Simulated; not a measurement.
# Mg3N3B, PBE: a self-consistent calculation at fixed positions

Program: an electronic-structure code (development build), plane waves with its own PAW datasets. The cell is a slab in vacuum. It was generated, and needn't be a real material.

## Input

Lengths are in Å, energies in eV and positions fractional. Keys for the starting density, mixing and convergence are left out.

```yaml
crystal:
  lattice:
    - [8.539964, 0.0, 0.0]
    - [0.170132, 3.072389, 0.0]
    - [0.0, 0.0, 14.372159]
  atoms:
    - { symbol: Mg, position: [0.899882, 0.030404, 0.173888] }
    - { symbol: Mg, position: [0.190251, 0.565632, 0.126226] }
    - { symbol: Mg, position: [0.710336, 0.530153, 0.025015] }
    - { symbol: "N", position: [0.951995, 0.481, 0.08304] }
    - { symbol: "N", position: [0.310431, 0.000694, 0.044777] }
    - { symbol: "N", position: [0.614311, 0.058763, 0.115114] }
    - { symbol: B, position: [0.453679, 0.005977, 0.082447] }
kpoints:
  mp_grid: { grid: [2, 6, 1], shift: [0.5, 0.0, 0.0] }
magnetization:
  spin_polarized: false
scf:
  occupations: { method: fermi_dirac }
  lower_state_search: "off"
hamiltonian:
  pseudopotentials: { kind: paw }
  xc: pbe
basis:
  ecutwfc: 420
```

## Result

- Free energy: -7078.3829 eV per cell, -1011.1976 eV per atom (its zero depends on the PAW datasets)
- Energy extrapolated to zero smearing: -7078.3438 eV per cell
- Valence electrons: 48
- k-points at the start of the run: 6
- Spin: not polarised

Electrons near each atom are the smooth valence density's integral over a sphere (radii in Å: Mg 1.40, N 1.02, B 1.15). The spheres may overlap, only waves up to 11 Å⁻¹ are summed, and the values aren't ionic charges.

| Atom | Electrons |
|---|---|
| Mg 1 | 9.23 |
| Mg 2 | 9.12 |
| Mg 3 | 9.07 |
| N 4 | 4.66 |
| N 5 | 4.99 |
| N 6 | 4.88 |
| B 7 | 4.00 |

Long-wave Fourier components of the smooth valence density, as its integral over the cell times exp(-iG·r), in electrons:

| h k l | d, Å | Re | Im |
|---|---|---|---|
| 0 0 1 | 14.372 | 36.3 | -25.7 |
| 1 0 0 | 8.527 | 5.37 | 5.06 |
| 1 0 1 | 7.333 | 2.56 | -2.92 |
| 1 0 -1 | 7.333 | -0.37 | 10.5 |
| 0 0 2 | 7.186 | 11.8 | -33.2 |
| 1 0 2 | 5.495 | -6.37 | -3.72 |
| 1 0 -2 | 5.495 | -7.04 | 7.92 |
| 0 0 3 | 4.791 | -6.39 | -22.3 |
| 2 0 0 | 4.263 | -7.68 | 0.45 |
| 1 0 3 | 4.177 | -11.5 | 4.49 |
| 1 0 -3 | 4.177 | -7.59 | 2.02 |
| 2 0 1 | 4.087 | -6.10 | -0.49 |
| 2 0 -1 | 4.087 | -9.82 | -2.34 |
| 2 0 2 | 3.667 | -7.98 | -1.27 |

This state isn't known to be the ground state.
